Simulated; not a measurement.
# I2Li2O4H7, revPBE: a self-consistent calculation at fixed positions

Program: an electronic-structure code (development build), plane waves with its own PAW datasets. The cell is a crystal's, with a point defect. It was generated, and needn't be a real material.

## Input

Lengths are in Å, energies in eV and positions fractional. Keys for the starting density, mixing and convergence are left out.

```yaml
crystal:
  lattice:
    - [5.62835, -0.124804, 0.155069]
    - [2.61243, 6.529675, 0.123884]
    - [1.263964, 3.253448, 6.346472]
  atoms:
    - { symbol: I, position: [0.260442, 0.143905, 0.218965] }
    - { symbol: I, position: [0.756247, 0.854574, 0.786576] }
    - { symbol: Li, position: [0.30923, 0.404984, 0.472381] }
    - { symbol: Li, position: [0.713473, 0.589939, 0.524816] }
    - { symbol: O, position: [0.980228, 0.701547, 0.309009] }
    - { symbol: O, position: [0.014337, 0.296975, 0.682518] }
    - { symbol: O, position: [0.603806, 0.489266, 0.296469] }
    - { symbol: O, position: [0.39152, 0.511313, 0.710374] }
    - { symbol: H, position: [0.982235, 0.699578, 0.164908] }
    - { symbol: H, position: [0.033552, 0.284629, 0.837111] }
    - { symbol: H, position: [0.084355, 0.819244, 0.282986] }
    - { symbol: H, position: [0.939788, 0.172944, 0.72064] }
    - { symbol: H, position: [0.551742, 0.627112, 0.167434] }
    - { symbol: H, position: [0.728678, 0.367239, 0.251703] }
    - { symbol: H, position: [0.281005, 0.623276, 0.729055] }
kpoints:
  mp_grid: { grid: [4, 3, 3], shift: [0.5, 0.0, 0.5] }
magnetization:
  spin_polarized: false
scf:
  occupations: { method: cold, width: 0.1775 }
  lower_state_search: "off"
hamiltonian:
  pseudopotentials: { kind: paw }
  xc: revpbe
basis:
  ecutwfc: 420
```

## Result

- Free energy: -17839.7639 eV per cell, -1189.3176 eV per atom (its zero depends on the PAW datasets)
- Energy extrapolated to zero smearing: -17839.7716 eV per cell
- Valence electrons: 71
- k-points at the start of the run: 18
- Spin: not polarised

Electrons near each atom are the smooth valence density's integral over a sphere (radii in Å: I 1.40, Li 1.40, O 0.95, H 0.66). The spheres may overlap, only waves up to 11 Å⁻¹ are summed, and the values aren't ionic charges.

| Atom | Electrons |
|---|---|
| I 1 | 15.02 |
| I 2 | 15.08 |
| Li 3 | 2.89 |
| Li 4 | 2.90 |
| O 5 | 5.84 |
| O 6 | 5.89 |
| O 7 | 5.97 |
| O 8 | 5.80 |
| H 9 | 0.86 |
| H 10 | 0.76 |
| H 11 | 0.77 |
| H 12 | 0.99 |
| H 13 | 1.10 |
| H 14 | 0.85 |
| H 15 | 1.36 |

Long-wave Fourier components of the smooth valence density, as its integral over the cell times exp(-iG·r), in electrons:

| h k l | d, Å | Re | Im |
|---|---|---|---|
| 0 0 1 | 6.283 | -5.32 | -0.67 |
| 0 1 1 | 5.849 | -0.17 | 1.22 |
| 0 1 0 | 5.818 | -2.14 | 0.57 |
| 1 0 0 | 5.273 | 2.30 | 0.26 |
| 1 1 1 | 4.742 | -15.9 | 1.28 |
| 1 1 0 | 4.671 | -16.0 | 0.56 |
| 1 0 1 | 4.074 | -17.3 | 2.14 |
| 1 0 -1 | 4.005 | 16.1 | -1.26 |
| 0 1 2 | 3.545 | -17.0 | 0.19 |
| 0 1 -1 | 3.524 | 18.3 | 0.53 |
| 1 -1 0 | 3.426 | 25.7 | -0.79 |
| 1 -1 -1 | 3.411 | 30.8 | -0.18 |
| 1 2 1 | 3.376 | 2.21 | -0.30 |
| 0 2 1 | 3.293 | -25.3 | -0.09 |

This state isn't known to be the ground state.
